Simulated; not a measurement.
# Ag4Se4Li2AuTl, a composed functional: a self-consistent calculation at fixed positions

Program: an electronic-structure code (development build), plane waves with its own PAW datasets. The cell is a stack of two films. It was generated, and needn't be a real material.

## Input

Lengths are in Å, energies in eV and positions fractional. Keys for the starting density, mixing and convergence are left out.

```yaml
crystal:
  lattice:
    - [4.330784, 0.074818, 0.006942]
    - [2.230186, 3.871202, 0.018293]
    - [0.025753, 0.0635, 16.217888]
  atoms:
    - { symbol: Ag, position: [0.173467, 0.389572, 0.068243] }
    - { symbol: Ag, position: [0.490019, 0.746688, 0.238682] }
    - { symbol: Ag, position: [0.818903, 0.071066, 0.415891] }
    - { symbol: Ag, position: [0.165338, 0.393159, 0.582938] }
    - { symbol: Se, position: [0.491452, 0.727937, 0.110234] }
    - { symbol: Se, position: [0.818762, 0.076793, 0.284904] }
    - { symbol: Se, position: [0.168407, 0.409073, 0.457759] }
    - { symbol: Se, position: [0.477611, 0.724842, 0.635519] }
    - { symbol: Li, position: [0.659101, 0.543396, 0.869959] }
    - { symbol: Au, position: [0.981337, 0.900319, 0.737329] }
    - { symbol: Li, position: [0.979023, 0.876183, 0.934922] }
    - { symbol: Tl, position: [0.292536, 0.248414, 0.808579] }
kpoints:
  mp_grid: { grid: [5, 5, 2], shift: [0.5, 0.5, 0.0] }
magnetization:
  spin_polarized: false
scf:
  occupations: { method: fermi_dirac, width: 0.0128 }
  lower_state_search: "off"
hamiltonian:
  pseudopotentials: { kind: paw }
  xc: { exchange: r2scan, correlation: pbesol }
basis:
  ecutwfc: 500
```

## Result

- Free energy: -77443.6078 eV per cell, -6453.6340 eV per atom (its zero depends on the PAW datasets)
- Energy extrapolated to zero smearing: -77443.6060 eV per cell
- Valence electrons: 178
- k-points at the start of the run: 26
- Spin: not polarised

Electrons near each atom are the smooth valence density's integral over a sphere (radii in Å: Ag 1.40, Se 1.40, Li 1.40, Au 1.40, Tl 1.40). The spheres may overlap, only waves up to 11 Å⁻¹ are summed, and the values aren't ionic charges.

| Atom | Electrons |
|---|---|
| Ag 1 | 18.04 |
| Ag 2 | 18.43 |
| Ag 3 | 18.39 |
| Ag 4 | 18.53 |
| Se 5 | 15.51 |
| Se 6 | 15.42 |
| Se 7 | 15.67 |
| Se 8 | 15.09 |
| Li 9 | 2.64 |
| Au 10 | 17.90 |
| Li 11 | 2.40 |
| Tl 12 | 11.41 |

Long-wave Fourier components of the smooth valence density, as its integral over the cell times exp(-iG·r), in electrons:

| h k l | d, Å | Re | Im |
|---|---|---|---|
| 0 0 1 | 16.218 | -23.2 | -10.6 |
| 0 0 2 | 8.109 | -12.6 | -21.9 |
| 0 0 3 | 5.406 | -1.72 | -20.0 |
| 0 0 4 | 4.054 | -0.31 | -13.7 |
| 0 1 0 | 3.832 | -2.08 | 3.51 |
| 1 1 0 | 3.825 | -5.98 | 6.24 |
| 0 1 1 | 3.736 | -2.82 | 7.55 |
| 1 1 1 | 3.729 | -14.9 | -26.8 |
| 0 1 -1 | 3.723 | -6.85 | 17.9 |
| 1 1 -1 | 3.718 | 6.03 | -6.91 |
| 1 0 0 | 3.715 | 4.74 | -19.5 |
| 1 0 -1 | 3.622 | -35.1 | -20.7 |
| 1 0 1 | 3.620 | 4.39 | 10.2 |
| 0 1 2 | 3.475 | -6.89 | 1.17 |

This state isn't known to be the ground state.
